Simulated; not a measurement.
# Pt2Ba2H2, a composed functional: a self-consistent calculation at fixed positions

Program: an electronic-structure code (development build), plane waves with its own PAW datasets. The cell is a known structure type with other elements put in, at an estimated volume. It was generated, and needn't be a real material.

## Input

Lengths are in Å, energies in eV and positions fractional. Keys for the starting density, mixing and convergence are left out.

```yaml
crystal:
  lattice:
    - [4.144318, 0.0, 0.0]
    - [0.0, 4.144318, 0.0]
    - [0.0, 0.0, 6.757836]
  atoms:
    - { symbol: Pt, position: [0.25, 0.25, 0.6556] }
    - { symbol: Pt, position: [0.75, 0.75, 0.3444] }
    - { symbol: Ba, position: [0.25, 0.25, 0.196] }
    - { symbol: Ba, position: [0.75, 0.75, 0.804] }
    - { symbol: H, position: [0.75, 0.25, 0.0] }
    - { symbol: H, position: [0.25, 0.75, 0.0] }
kpoints:
  mp_grid: { grid: [3, 3, 2], shift: [0, 0, 0] }
magnetization:
  spin_polarized: false
scf:
  occupations: { method: gaussian, width: 0.093 }
hamiltonian:
  pseudopotentials: { kind: paw }
  xc: { preset: r2scan0, exx: 0.199 }
basis:
  ecutwfc: 500
```

## Result

The hybrid ran on the mesh above. Its free energy and density were then corrected to a 4×4×3 mesh, by adding the change that an r2SCAN run showed between the two meshes.

- Free energy: -37028.4241 eV per cell, -6171.4040 eV per atom (its zero depends on the PAW datasets)
- Valence electrons: 58
- k-points at the start of the run: 6
- Spin: not polarised

Electrons near each atom are the smooth valence density's integral over a sphere (radii in Å: Pt 1.40, Ba 1.40, H 0.66). The spheres may overlap, only waves up to 11 Å⁻¹ are summed, and the values aren't ionic charges.

| Atom | Electrons |
|---|---|
| Pt 1 | 16.91 |
| Pt 2 | 16.91 |
| Ba 3 | 7.47 |
| Ba 4 | 7.47 |
| H 5 | 0.66 |
| H 6 | 0.66 |

Long-wave Fourier components of the smooth valence density, as its integral over the cell times exp(-iG·r), in electrons:

| h k l | d, Å | Re | Im |
|---|---|---|---|
| 0 0 1 | 6.758 | -11.0 | 0.00 |
| 0 1 1 | 3.533 | 12.3 | 0.00 |
| 0 1 -1 | 3.533 | -12.3 | 0.00 |
| 1 0 1 | 3.533 | 12.3 | 0.00 |
| 1 0 -1 | 3.533 | -12.3 | 0.00 |
| 0 0 2 | 3.379 | -14.0 | 0.00 |
| 1 1 0 | 2.930 | -26.4 | 0.00 |
| 1 -1 0 | 2.930 | 26.4 | 0.00 |
| 1 1 1 | 2.689 | 10.6 | 0.00 |
| 1 1 -1 | 2.689 | 10.6 | 0.00 |
| 1 -1 1 | 2.689 | -10.6 | 0.00 |
| 1 -1 -1 | 2.689 | -10.6 | 0.00 |
| 0 1 2 | 2.619 | -20.9 | 0.00 |
| 0 1 -2 | 2.619 | 20.9 | 0.00 |

This state isn't known to be the ground state.
